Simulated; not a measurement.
# Zn5Ho, PBE: a self-consistent calculation at fixed positions

Program: an electronic-structure code (development build), plane waves with its own PAW datasets. The cell is a known structure type with other elements put in, then strained and with its atoms displaced. It was generated, and needn't be a real material.

## Input

Lengths are in Å, energies in eV and positions fractional. Keys for the starting density, mixing and convergence are left out.

```yaml
crystal:
  lattice:
    - [2.667368, 4.617308, -0.023076]
    - [-2.675813, 4.622184, -0.009629]
    - [-0.01047, -0.014702, 4.168622]
  atoms:
    - { symbol: Zn, position: [0.307098, 0.347697, 0.985438] }
    - { symbol: Zn, position: [0.657097, 0.664222, 0.013142] }
    - { symbol: Ho, position: [0.998962, 0.017341, 0.024268] }
    - { symbol: Zn, position: [0.527671, 0.492665, 0.495944] }
    - { symbol: Zn, position: [0.486618, 0.986947, 0.511407] }
    - { symbol: Zn, position: [0.013311, 0.480159, 0.522849] }
kpoints:
  mp_grid: { grid: [4, 4, 4], shift: [0.5, 0.5, 0.5] }
magnetization:
  spin_polarized: false
scf:
  occupations: { method: fermi_dirac }
  lower_state_search: "off"
hamiltonian:
  pseudopotentials: { kind: paw }
  xc: pbe
basis:
  ecutwfc: 420
```

## Result

- Free energy: -27913.5796 eV per cell, -4652.2633 eV per atom (its zero depends on the PAW datasets)
- Energy extrapolated to zero smearing: -27913.2143 eV per cell
- Valence electrons: 81
- k-points at the start of the run: 32
- Spin: not polarised

Electrons near each atom are the smooth valence density's integral over a sphere (radii in Å: Zn 1.40, Ho 1.40). The spheres may overlap, only waves up to 11 Å⁻¹ are summed, and the values aren't ionic charges.

| Atom | Electrons |
|---|---|
| Zn 1 | 11.45 |
| Zn 2 | 11.50 |
| Ho 3 | 18.90 |
| Zn 4 | 11.46 |
| Zn 5 | 11.45 |
| Zn 6 | 11.49 |

Long-wave Fourier components of the smooth valence density, as its integral over the cell times exp(-iG·r), in electrons:

| h k l | d, Å | Re | Im |
|---|---|---|---|
| 0 1 0 | 4.629 | -4.27 | -2.35 |
| 1 0 0 | 4.622 | -2.17 | -0.88 |
| 1 1 0 | 4.620 | -3.28 | -5.91 |
| 0 0 1 | 4.168 | 6.29 | -0.52 |
| 1 0 -1 | 3.108 | 13.0 | 0.31 |
| 1 1 -1 | 3.106 | 14.9 | 5.10 |
| 0 1 1 | 3.099 | 13.9 | -2.96 |
| 0 1 -1 | 3.096 | 11.6 | 2.18 |
| 1 1 1 | 3.084 | 12.1 | -3.48 |
| 1 0 1 | 3.083 | 16.0 | -1.99 |
| 1 -1 0 | 2.672 | 19.9 | 3.69 |
| 1 2 0 | 2.670 | 20.1 | -2.02 |
| 2 1 0 | 2.666 | 20.0 | 6.38 |
| 0 2 0 | 2.314 | 26.0 | 1.63 |

This state isn't known to be the ground state.
